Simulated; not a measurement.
# CoCeGe3Be, a composed functional: a self-consistent calculation at fixed positions

Program: an electronic-structure code (development build), plane waves with its own PAW datasets. The cell is a crystal's, with a point defect. It was generated, and needn't be a real material.

## Input

Lengths are in Å, energies in eV and positions fractional. Keys for the starting density, mixing and convergence are left out.

```yaml
crystal:
  lattice:
    - [-0.001579, 4.498895, 0.000352]
    - [4.49653, -0.001579, 0.000546]
    - [2.246854, 2.248257, -5.115646]
  atoms:
    - { symbol: Co, position: [0.020489, 0.993962, 0.998825] }
    - { symbol: Ce, position: [0.324575, 0.323674, 0.356662] }
    - { symbol: Ge, position: [0.755408, 0.804599, 0.466057] }
    - { symbol: Ge, position: [0.597224, 0.11528, 0.812941] }
    - { symbol: Ge, position: [0.090945, 0.608153, 0.804764] }
    - { symbol: Be, position: [0.702089, 0.537492, 0.798976] }
kpoints:
  mp_grid: { grid: [3, 3, 2], shift: [0, 0, 0] }
magnetization:
  spin_polarized: false
scf:
  occupations: { method: gaussian, width: 0.0254 }
hamiltonian:
  pseudopotentials: { kind: paw }
  xc:
    exchange: pbe
    correlation: pbe
    exx: { coeff: 0.375, omega: 0.261 }
basis:
  ecutwfc: 420
```

## Result

The hybrid ran on the mesh above. Its free energy and density were then corrected to a 5×5×4 mesh, by adding the change that a PBE run showed between the two meshes.

- Free energy: -24681.6043 eV per cell, -4113.6007 eV per atom (its zero depends on the PAW datasets)
- Valence electrons: 73
- k-points at the start of the run: 10
- Spin: not polarised

Electrons near each atom are the smooth valence density's integral over a sphere (radii in Å: Co 1.39, Ce 1.40, Ge 1.40, Be 1.31). The spheres may overlap, only waves up to 11 Å⁻¹ are summed, and the values aren't ionic charges.

| Atom | Electrons |
|---|---|
| Co 1 | 16.88 |
| Ce 2 | 9.22 |
| Ge 3 | 13.25 |
| Ge 4 | 13.15 |
| Ge 5 | 13.23 |
| Be 6 | 3.53 |

Long-wave Fourier components of the smooth valence density, as its integral over the cell times exp(-iG·r), in electrons:

| h k l | d, Å | Re | Im |
|---|---|---|---|
| 0 0 1 | 5.116 | 7.54 | 14.9 |
| 1 0 0 | 4.119 | 11.6 | 4.75 |
| 1 0 1 | 4.118 | 11.8 | -5.81 |
| 0 1 0 | 4.117 | 13.8 | 4.94 |
| 0 1 1 | 4.116 | 10.0 | -6.25 |
| 1 -1 0 | 3.182 | 7.83 | -2.16 |
| 1 1 1 | 3.179 | 8.81 | -1.22 |
| 1 0 -1 | 2.718 | 13.6 | -9.52 |
| 0 1 -1 | 2.718 | 10.7 | -6.10 |
| 1 0 2 | 2.718 | 10.5 | 5.37 |
| 0 1 2 | 2.717 | 16.5 | 8.74 |
| 1 -1 1 | 2.702 | -2.37 | -26.7 |
| 1 -1 -1 | 2.702 | -8.28 | 15.5 |
| 1 1 0 | 2.701 | -3.64 | 22.0 |

This state isn't known to be the ground state.
